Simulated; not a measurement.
# Mn2V2As2, LDA: a self-consistent calculation at fixed positions

Program: an electronic-structure code (development build), plane waves with its own PAW datasets. The cell is strained, with displaced atoms. It was generated, and needn't be a real material.

## Input

Lengths are in Å, energies in eV and positions fractional. Keys for the starting density, mixing and convergence are left out.

```yaml
crystal:
  lattice:
    - [3.747127, 0.059843, -0.017716]
    - [0.059843, 3.691731, 0.015606]
    - [-0.030857, 0.027182, 6.400229]
  atoms:
    - { symbol: Mn, position: [0.993422, 0.49953, 0.318485], spin: 4.5, spin_axis: [-0.00482, 0.00425, 0.99998] }
    - { symbol: Mn, position: [0.452423, 0.973623, 0.644949], spin: -4.5, spin_axis: [-0.00482, 0.00425, 0.99998] }
    - { symbol: V, position: [0.020153, 0.971587, 0.986721], spin: 2, spin_axis: [-0.00482, 0.00425, 0.99998] }
    - { symbol: V, position: [0.490848, 0.482102, 0.966729], spin: -2, spin_axis: [-0.00482, 0.00425, 0.99998] }
    - { symbol: As, position: [0.087089, 0.4384, 0.730649] }
    - { symbol: As, position: [0.525645, 0.933742, 0.285029] }
kpoints:
  mp_grid: { grid: [5, 5, 3], shift: [0.5, 0.0, 0.0] }
magnetization:
  noncollinear: true
  spin_orbit: false
scf:
  occupations: { method: fermi_dirac, width: 0.0463 }
hamiltonian:
  pseudopotentials: { kind: paw }
  xc: lda
basis:
  ecutwfc: 420
```

## Result

- Free energy: -22950.2260 eV per cell, -3825.0377 eV per atom (its zero depends on the PAW datasets)
- Energy extrapolated to zero smearing: -22950.2110 eV per cell
- Valence electrons: 86
- k-points at the start of the run: 38
- Spin: spinor wavefunctions
- Total spin moment of the cell: about (0.0, 0.0, 0.0) μB

Electrons near each atom are the smooth valence density's integral over a sphere (radii in Å: Mn 1.40, V 1.40, As 1.40). The spheres may overlap, only waves up to 11 Å⁻¹ are summed, and the values aren't ionic charges. The spin moments are the program's own, under a smooth weight round each atom that overlaps its neighbours', so an atom can show some of a neighbour's spin and they needn't add up to the total.

| Atom | Electrons | Spin moment (x, y, z), μB |
|---|---|---|
| Mn 1 | 14.43 | -0.01, 0.01, 2.70 |
| Mn 2 | 14.71 | 0.01, -0.01, -2.48 |
| V 3 | 12.52 | 0.00, 0.00, -0.09 |
| V 4 | 12.70 | 0.00, 0.00, -0.10 |
| As 5 | 14.83 | 0.00, 0.00, -0.06 |
| As 6 | 14.45 | 0.00, 0.00, 0.01 |

Long-wave Fourier components of the smooth valence density, as its integral over the cell times exp(-iG·r), in electrons:

| h k l | d, Å | Re | Im |
|---|---|---|---|
| 0 0 1 | 6.400 | 4.31 | 2.01 |
| 1 0 0 | 3.745 | -1.10 | -8.92 |
| 0 1 0 | 3.690 | -0.38 | 2.83 |
| 1 0 -1 | 3.246 | -7.20 | 0.55 |
| 1 0 1 | 3.219 | 13.4 | 0.29 |
| 0 1 1 | 3.209 | 3.84 | -2.76 |
| 0 0 2 | 3.200 | -12.8 | 4.72 |
| 0 1 -1 | 3.185 | -9.65 | 0.87 |
| 1 1 0 | 2.672 | -21.3 | -3.92 |
| 1 -1 0 | 2.587 | -17.2 | 7.96 |
| 1 1 -1 | 2.466 | 26.5 | 0.96 |
| 1 1 1 | 2.465 | 24.6 | 8.10 |
| 1 0 -2 | 2.445 | 1.48 | -5.67 |
| 0 1 2 | 2.428 | 3.99 | -11.5 |

This state isn't known to be the ground state.
